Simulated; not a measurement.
# Cu2Ga2Se4Te, PBE with spin-orbit coupling: a self-consistent calculation at fixed positions

Program: an electronic-structure code (development build), plane waves with its own PAW datasets. The cell is a crystal's, with a point defect. It was generated, and needn't be a real material.

## Input

Lengths are in Å, energies in eV and positions fractional. Keys for the starting density, mixing and convergence are left out.

```yaml
crystal:
  lattice:
    - [0.0088, 5.94903, -0.018309]
    - [5.941724, 0.0088, -0.00494]
    - [2.980109, 2.996878, -5.840785]
  atoms:
    - { symbol: Cu, position: [0.992301, 0.994572, 0.002121] }
    - { symbol: Cu, position: [0.740351, 0.260257, 0.498647] }
    - { symbol: Ga, position: [0.51025, 0.51875, 0.009608] }
    - { symbol: Ga, position: [0.250591, 0.735063, 0.511363] }
    - { symbol: Se, position: [0.37886, 0.3771, 0.750155] }
    - { symbol: Se, position: [0.610872, 0.120662, 0.257129] }
    - { symbol: Se, position: [0.866203, 0.871481, 0.742647] }
    - { symbol: Se, position: [0.116955, 0.618599, 0.250748] }
    - { symbol: Te, position: [0.018924, 0.532882, 0.950588] }
kpoints:
  mp_grid: { grid: [4, 4, 3], shift: [0.0, 0.5, 0.5] }
magnetization:
  noncollinear: true
  spin_orbit: true
scf:
  occupations: { method: fermi_dirac, width: 0.0131 }
hamiltonian:
  pseudopotentials: { kind: paw_fr }
  xc: pbe
basis:
  ecutwfc: 420
```

## Result

- Free energy: -49673.8018 eV per cell, -5519.3113 eV per atom (its zero depends on the PAW datasets)
- Energy extrapolated to zero smearing: -49673.8003 eV per cell
- Valence electrons: 144
- k-points at the start of the run: 24
- Spin: spinor wavefunctions, with every site's spin moment under 0.01 μB

Electrons near each atom are the smooth valence density's integral over a sphere (radii in Å: Cu 1.40, Ga 1.40, Se 1.40, Te 1.40). The spheres may overlap, only waves up to 11 Å⁻¹ are summed, and the values aren't ionic charges.

| Atom | Electrons |
|---|---|
| Cu 1 | 18.41 |
| Cu 2 | 18.46 |
| Ga 3 | 12.08 |
| Ga 4 | 12.20 |
| Se 5 | 15.27 |
| Se 6 | 15.14 |
| Se 7 | 15.32 |
| Se 8 | 15.16 |
| Te 9 | 14.46 |

Long-wave Fourier components of the smooth valence density, as its integral over the cell times exp(-iG·r), in electrons:

| h k l | d, Å | Re | Im |
|---|---|---|---|
| 0 0 1 | 5.829 | 11.5 | 3.92 |
| 1 0 1 | 5.312 | 19.8 | -2.79 |
| 0 1 1 | 5.297 | -6.87 | 6.62 |
| 0 1 0 | 5.290 | -9.32 | -1.22 |
| 1 0 0 | 5.286 | 16.7 | 6.32 |
| 1 1 1 | 4.210 | -12.1 | -0.55 |
| 1 -1 0 | 4.198 | -11.8 | -1.93 |
| 1 1 2 | 3.422 | 42.4 | -52.1 |
| 1 -1 1 | 3.412 | 39.1 | 43.2 |
| 1 1 0 | 3.404 | 37.0 | 50.4 |
| 1 -1 -1 | 3.401 | 40.8 | -41.4 |
| 1 0 2 | 3.263 | 13.2 | 10.9 |
| 0 1 2 | 3.255 | -1.60 | -7.59 |
| 0 1 -1 | 3.250 | -0.62 | 12.1 |

This state isn't known to be the ground state.
